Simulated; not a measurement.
# NbCrF6, r2SCAN +U: a self-consistent calculation at fixed positions

Program: an electronic-structure code (development build), plane waves with its own PAW datasets. The cell is strained, with displaced atoms. It was generated, and needn't be a real material.

## Input

Lengths are in Å, energies in eV and positions fractional. Keys for the starting density, mixing and convergence are left out.

```yaml
crystal:
  lattice:
    - [0.065404, 5.597698, -0.027028]
    - [5.648509, 0.065404, -0.061773]
    - [2.904081, 2.85217, -4.195329]
  atoms:
    - { symbol: Nb, position: [0.012042, 0.996346, 0.989585] }
    - { symbol: Cr, position: [0.498936, 0.500854, 0.003595] }
    - { symbol: F, position: [0.251986, 0.251302, 0.992888] }
    - { symbol: F, position: [0.251157, 0.757745, 0.00058] }
    - { symbol: F, position: [0.746936, 0.755047, 0.008369] }
    - { symbol: F, position: [0.758834, 0.243562, 0.009592] }
    - { symbol: F, position: [0.222083, 0.223188, 0.56868] }
    - { symbol: F, position: [0.774348, 0.793031, 0.426536] }
kpoints:
  mp_grid: { grid: [4, 4, 4], shift: [0.5, 0.0, 0.0] }
magnetization:
  spin_polarized: true
scf:
  occupations: { method: gaussian, width: 0.0122 }
hamiltonian:
  pseudopotentials: { kind: paw }
  xc: r2scan
  hubbard:
    projectors: all-electron-ortho-atomic
    sites: [{ species: Cr, l: d, u: 5.48, j: 0.65 }]
basis:
  ecutwfc: 500
```

## Result

- Free energy: -12809.7120 eV per cell, -1601.2140 eV per atom (its zero depends on the PAW datasets)
- Energy extrapolated to zero smearing: -12809.7120 eV per cell
- Valence electrons: 69
- k-points at the start of the run: 32
- Spin: collinear
- Total spin moment of the cell: about 3.0 μB

Electrons near each atom are the smooth valence density's integral over a sphere (radii in Å: Nb 1.40, Cr 1.40, F 0.96). The spheres may overlap, only waves up to 11 Å⁻¹ are summed, and the values aren't ionic charges. The spin moments are the program's own, from other spheres that don't overlap.

| Atom | Electrons | Spin moment, μB |
|---|---|---|
| Nb 1 | 12.80 | -0.36 |
| Cr 2 | 13.10 | 3.14 |
| F 3 | 6.80 | -0.02 |
| F 4 | 6.86 | -0.04 |
| F 5 | 6.81 | -0.03 |
| F 6 | 6.81 | -0.03 |
| F 7 | 6.88 | 0.02 |
| F 8 | 6.83 | 0.02 |

Eigenvalues of the Hubbard occupation matrices (spin up; spin down):

- Cr 2 3d: 0.13 0.97 0.98 0.99 0.99; 0.02 0.02 0.05 0.05 0.11

Long-wave Fourier components of the smooth valence density, as its integral over the cell times exp(-iG·r), in electrons:

| h k l | d, Å | Re | Im |
|---|---|---|---|
| 0 1 1 | 4.717 | 1.81 | 0.92 |
| 1 0 1 | 4.660 | 2.62 | 0.12 |
| 0 1 0 | 4.621 | 1.44 | 0.11 |
| 1 0 0 | 4.620 | 0.10 | -0.69 |
| 0 0 1 | 4.150 | 33.3 | -0.31 |
| 1 1 1 | 4.021 | 31.4 | -1.00 |
| 1 -1 0 | 3.930 | 31.1 | 0.70 |
| 1 1 2 | 2.921 | 6.12 | -0.61 |
| 1 -1 -1 | 2.866 | 5.38 | -0.96 |
| 1 1 0 | 2.856 | 5.42 | -0.13 |
| 1 -1 1 | 2.841 | 6.01 | -0.19 |
| 0 2 1 | 2.823 | 4.50 | 0.38 |
| 2 0 1 | 2.798 | 4.45 | 0.75 |
| 0 1 2 | 2.506 | -7.96 | 1.41 |

This state isn't known to be the ground state.
